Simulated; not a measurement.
# GaTiCo2, PBEsol: a self-consistent calculation at fixed positions

Program: an electronic-structure code (development build), plane waves with its own PAW datasets. The cell is a known structure type with other elements put in, then strained and with its atoms displaced. It was generated, and needn't be a real material.

## Input

Lengths are in Å, energies in eV and positions fractional. Keys for the starting density, mixing and convergence are left out.

```yaml
crystal:
  lattice:
    - [-0.011833, 2.83548, 2.963428]
    - [2.882238, 0.025067, 2.926528]
    - [2.944856, 2.861199, -0.037552]
  atoms:
    - { symbol: Ga, position: [0.9768, 0.032526, 0.986968] }
    - { symbol: Ti, position: [0.551439, 0.41033, 0.568184] }
    - { symbol: Co, position: [0.225672, 0.22758, 0.267237] }
    - { symbol: Co, position: [0.812037, 0.755233, 0.707734] }
kpoints:
  mp_grid: { grid: [5, 5, 5], shift: [0.5, 0.5, 0.5] }
magnetization:
  spin_polarized: false
scf:
  occupations: { method: fermi_dirac }
  lower_state_search: "off"
hamiltonian:
  pseudopotentials: { kind: paw }
  xc: pbesol
basis:
  ecutwfc: 420
```

## Result

- Free energy: -16404.1753 eV per cell, -4101.0438 eV per atom (its zero depends on the PAW datasets)
- Energy extrapolated to zero smearing: -16404.1168 eV per cell
- Valence electrons: 59
- k-points at the start of the run: 63
- Spin: not polarised

Electrons near each atom are the smooth valence density's integral over a sphere (radii in Å: Ga 1.40, Ti 1.40, Co 1.39). The spheres may overlap, only waves up to 11 Å⁻¹ are summed, and the values aren't ionic charges.

| Atom | Electrons |
|---|---|
| Ga 1 | 12.64 |
| Ti 2 | 11.53 |
| Co 3 | 17.05 |
| Co 4 | 17.12 |

Long-wave Fourier components of the smooth valence density, as the integral over the cell of the density times exp(-iG·r), in electrons:

| h k l | d, Å | Re | Im |
|---|---|---|---|
| 0 0 1 | 3.402 | -2.62 | 3.78 |
| 1 0 0 | 3.361 | 9.15 | 3.11 |
| 1 1 1 | 3.346 | -2.75 | 1.67 |
| 0 1 0 | 3.307 | 5.05 | -6.06 |
| 1 1 0 | 2.963 | -7.38 | 2.73 |
| 0 1 1 | 2.918 | -8.58 | -3.41 |
| 1 0 1 | 2.836 | -10.8 | -1.84 |
| 1 0 -1 | 2.106 | 29.8 | -2.50 |
| 1 2 1 | 2.053 | 30.4 | 1.82 |
| 1 1 2 | 2.052 | 30.5 | -0.33 |
| 2 1 1 | 2.049 | 28.7 | -3.05 |
| 0 1 -1 | 2.049 | 28.2 | 1.67 |
| 1 -1 0 | 2.016 | 28.1 | -4.53 |
| 1 1 -1 | 1.792 | 11.9 | -4.71 |

This state isn't known to be the ground state. Spin polarisation was switched off, and a magnetic state may lie much lower.
